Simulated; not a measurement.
# Ga2PtLi, r2SCAN: a self-consistent calculation at fixed positions

Program: an electronic-structure code (development build), plane waves with its own PAW datasets. The cell is a known structure type with other elements put in, at an estimated volume, with no exact symmetry. It was generated, and needn't be a real material.

## Input

Lengths are in Å, energies in eV and positions fractional. Keys for the starting density, mixing and convergence are left out.

```yaml
crystal:
  lattice:
    - [0.00203511, 3.18006506, 3.18332083]
    - [3.17697177, 0.007326, 3.17802995]
    - [3.1799828, 3.17778419, 0.00431598]
  atoms:
    - { symbol: Ga, position: [0.219699, 0.273539, 0.263988] }
    - { symbol: Ga, position: [0.73739, 0.735136, 0.771529] }
    - { symbol: Pt, position: [0.538907, 0.540264, 0.438827] }
    - { symbol: Li, position: [0.044358, 0.978662, 0.031631] }
kpoints:
  mp_grid: { grid: [5, 5, 5], shift: [0.0, 0.5, 0.0] }
magnetization:
  spin_polarized: false
scf:
  occupations: { method: methfessel_paxton, width: 0.0268 }
  lower_state_search: "off"
hamiltonian:
  pseudopotentials: { kind: paw }
  xc: r2scan
basis:
  ecutwfc: 500
```

## Result

- Free energy: -20324.5025 eV per cell, -5081.1256 eV per atom (its zero depends on the PAW datasets)
- Energy extrapolated to zero smearing: -20324.5024 eV per cell
- Valence electrons: 47
- k-points at the start of the run: 63
- Spin: not polarised

Electrons near each atom are the smooth valence density's integral over a sphere (radii in Å: Ga 1.40, Pt 1.40, Li 1.40). The spheres may overlap, only waves up to 11 Å⁻¹ are summed, and the values aren't ionic charges.

| Atom | Electrons |
|---|---|
| Ga 1 | 12.04 |
| Ga 2 | 12.06 |
| Pt 3 | 17.05 |
| Li 4 | 2.84 |

Long-wave Fourier components of the smooth valence density, as its integral over the cell times exp(-iG·r), in electrons:

| h k l | d, Å | Re | Im |
|---|---|---|---|
| 1 1 1 | 3.674 | -9.96 | 0.73 |
| 1 0 0 | 3.671 | -9.35 | 2.69 |
| 0 0 1 | 3.667 | -9.37 | -5.32 |
| 0 1 0 | 3.663 | -12.7 | 3.57 |
| 1 1 0 | 3.179 | -6.62 | -7.77 |
| 0 1 1 | 3.178 | -5.18 | 3.97 |
| 1 0 1 | 3.175 | -5.61 | 0.26 |
| 2 1 1 | 2.250 | 23.4 | -1.61 |
| 1 1 2 | 2.248 | 23.7 | -0.50 |
| 1 0 -1 | 2.248 | 22.3 | -0.93 |
| 1 2 1 | 2.247 | 23.5 | -3.50 |
| 1 -1 0 | 2.244 | 23.7 | 1.83 |
| 0 1 -1 | 2.243 | 22.4 | -2.75 |
| 2 2 1 | 1.918 | -4.90 | 2.58 |

This state isn't known to be the ground state.
